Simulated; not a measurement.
# Lu2O6P3, LDA with spin-orbit coupling: a self-consistent calculation at fixed positions

Program: an electronic-structure code (development build), plane waves with its own PAW datasets. The cell is a known structure type with other elements put in, at an estimated volume. It was generated, and needn't be a real material.

## Input

Lengths are in Å, energies in eV and positions fractional. Keys for the starting density, mixing and convergence are left out.

```yaml
crystal:
  lattice:
    - [3.426605, 1.978355, 5.346131]
    - [-3.426605, 1.978355, 5.346131]
    - [0.0, -3.956698, 5.346131]
  atoms:
    - { symbol: Lu, position: [0.1716, 0.1716, 0.1716] }
    - { symbol: Lu, position: [0.8284, 0.8284, 0.8284] }
    - { symbol: O, position: [0.8193, 0.4075, 0.0093] }
    - { symbol: O, position: [0.0093, 0.8193, 0.4075] }
    - { symbol: O, position: [0.4075, 0.0093, 0.8193] }
    - { symbol: O, position: [0.9907, 0.5925, 0.1807] }
    - { symbol: O, position: [0.5925, 0.1807, 0.9907] }
    - { symbol: O, position: [0.1807, 0.9907, 0.5925] }
    - { symbol: P, position: [0.2975, 0.0, 0.7025] }
    - { symbol: P, position: [0.7025, 0.2975, 0.0] }
    - { symbol: P, position: [0.0, 0.7025, 0.2975] }
kpoints:
  mp_grid: { grid: [3, 3, 3], shift: [0.0, 0.0, 0.0] }
magnetization:
  noncollinear: true
  spin_orbit: true
scf:
  occupations: { method: gaussian, width: 0.0965 }
hamiltonian:
  pseudopotentials: { kind: paw_fr }
  xc: lda
basis:
  ecutwfc: 420
```

## Result

- Free energy: -34514.5756 eV per cell, -3137.6887 eV per atom (its zero depends on the PAW datasets)
- Energy extrapolated to zero smearing: -34514.5534 eV per cell
- Valence electrons: 101
- k-points at the start of the run: 6
- Spin: spinor wavefunctions, with every site's spin moment under 0.01 μB

Electrons near each atom are the smooth valence density's integral over a sphere (radii in Å: Lu 1.40, O 0.95, P 1.39). The spheres may overlap, only waves up to 11 Å⁻¹ are summed, and the values aren't ionic charges.

| Atom | Electrons |
|---|---|
| Lu 1 | 22.69 |
| Lu 2 | 22.69 |
| O 3 | 6.05 |
| O 4 | 6.05 |
| O 5 | 6.05 |
| O 6 | 6.05 |
| O 7 | 6.05 |
| O 8 | 6.05 |
| P 9 | 9.36 |
| P 10 | 9.36 |
| P 11 | 9.36 |

Long-wave Fourier components of the smooth valence density, as its integral over the cell times exp(-iG·r), in electrons:

| h k l | d, Å | Re | Im |
|---|---|---|---|
| 0 0 1 | 5.566 | 28.4 | 0.00 |
| 0 1 0 | 5.566 | 28.4 | 0.00 |
| 1 0 0 | 5.566 | 28.4 | 0.00 |
| 1 1 1 | 5.346 | -29.4 | 0.00 |
| 0 1 1 | 4.771 | -24.2 | 0.00 |
| 1 0 1 | 4.771 | -24.2 | 0.00 |
| 1 1 0 | 4.771 | -24.2 | 0.00 |
| 1 -1 0 | 3.427 | 21.5 | -24.8 |
| 1 0 -1 | 3.427 | 21.5 | 24.8 |
| 0 1 -1 | 3.427 | 21.5 | -24.8 |
| 2 1 1 | 3.322 | -10.0 | 0.00 |
| 1 1 2 | 3.322 | -10.0 | 0.00 |
| 1 2 1 | 3.322 | -10.0 | 0.00 |
| 1 1 -1 | 2.918 | 1.93 | 0.00 |

This state isn't known to be the ground state.
